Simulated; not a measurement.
# V2B2, a composed functional: a self-consistent calculation at fixed positions

Program: an electronic-structure code (development build), plane waves with its own PAW datasets. The cell is strained, with displaced atoms. It was generated, and needn't be a real material.

## Input

Lengths are in Å, energies in eV and positions fractional. Keys for the starting density, mixing and convergence are left out.

```yaml
crystal:
  lattice:
    - [3.094281, -0.034269, -0.017221]
    - [1.592191, -4.040065, 0.040396]
    - [0.016724, 0.036204, -2.922677]
  atoms:
    - { symbol: V, position: [0.158559, 0.698856, 0.739805] }
    - { symbol: V, position: [0.867876, 0.298153, 0.260731] }
    - { symbol: B, position: [0.439791, 0.126683, 0.744228] }
    - { symbol: B, position: [0.558366, 0.875963, 0.246058] }
kpoints:
  mp_grid: { grid: [4, 3, 4], shift: [0, 0, 0] }
magnetization:
  spin_polarized: false
scf:
  occupations: { method: fermi_dirac }
hamiltonian:
  pseudopotentials: { kind: paw }
  xc:
    exchange: pbe
    correlation: pbe
    exx: { coeff: 0.327, omega: 0.272 }
basis:
  ecutwfc: 420
```

## Result

The hybrid ran on the mesh above. Its free energy and density were then corrected to a 6×5×6 mesh, by adding the change that a PBE run showed between the two meshes.

- Free energy: -6137.0239 eV per cell, -1534.2560 eV per atom (its zero depends on the PAW datasets)
- Valence electrons: 32
- k-points at the start of the run: 26
- Spin: not polarised

Electrons near each atom are the smooth valence density's integral over a sphere (radii in Å: V 1.40, B 1.15). The spheres may overlap, only waves up to 11 Å⁻¹ are summed, and the values aren't ionic charges.

| Atom | Electrons |
|---|---|
| V 1 | 12.79 |
| V 2 | 12.82 |
| B 3 | 3.40 |
| B 4 | 3.39 |

Long-wave Fourier components of the smooth valence density, as the integral over the cell of the density times exp(-iG·r), in electrons:

| h k l | d, Å | Re | Im |
|---|---|---|---|
| 0 1 0 | 4.021 | -3.37 | -0.08 |
| 0 0 1 | 2.922 | -1.10 | 0.00 |
| 1 1 0 | 2.909 | 6.70 | -0.69 |
| 1 0 0 | 2.866 | 7.34 | -0.84 |
| 0 1 -1 | 2.392 | 11.9 | 0.20 |
| 0 1 1 | 2.336 | -11.1 | -0.07 |
| 1 0 1 | 2.066 | 9.10 | -0.71 |
| 1 1 1 | 2.064 | -10.4 | 0.73 |
| 1 1 -1 | 2.059 | 9.54 | -0.66 |
| 1 2 0 | 2.049 | -11.4 | 0.71 |
| 1 0 -1 | 2.026 | -9.73 | 0.77 |
| 0 2 0 | 2.011 | -9.09 | -0.17 |
| 1 -1 0 | 2.004 | -10.9 | 0.96 |
| 1 2 -1 | 1.686 | 3.49 | -0.21 |

This state isn't known to be the ground state.
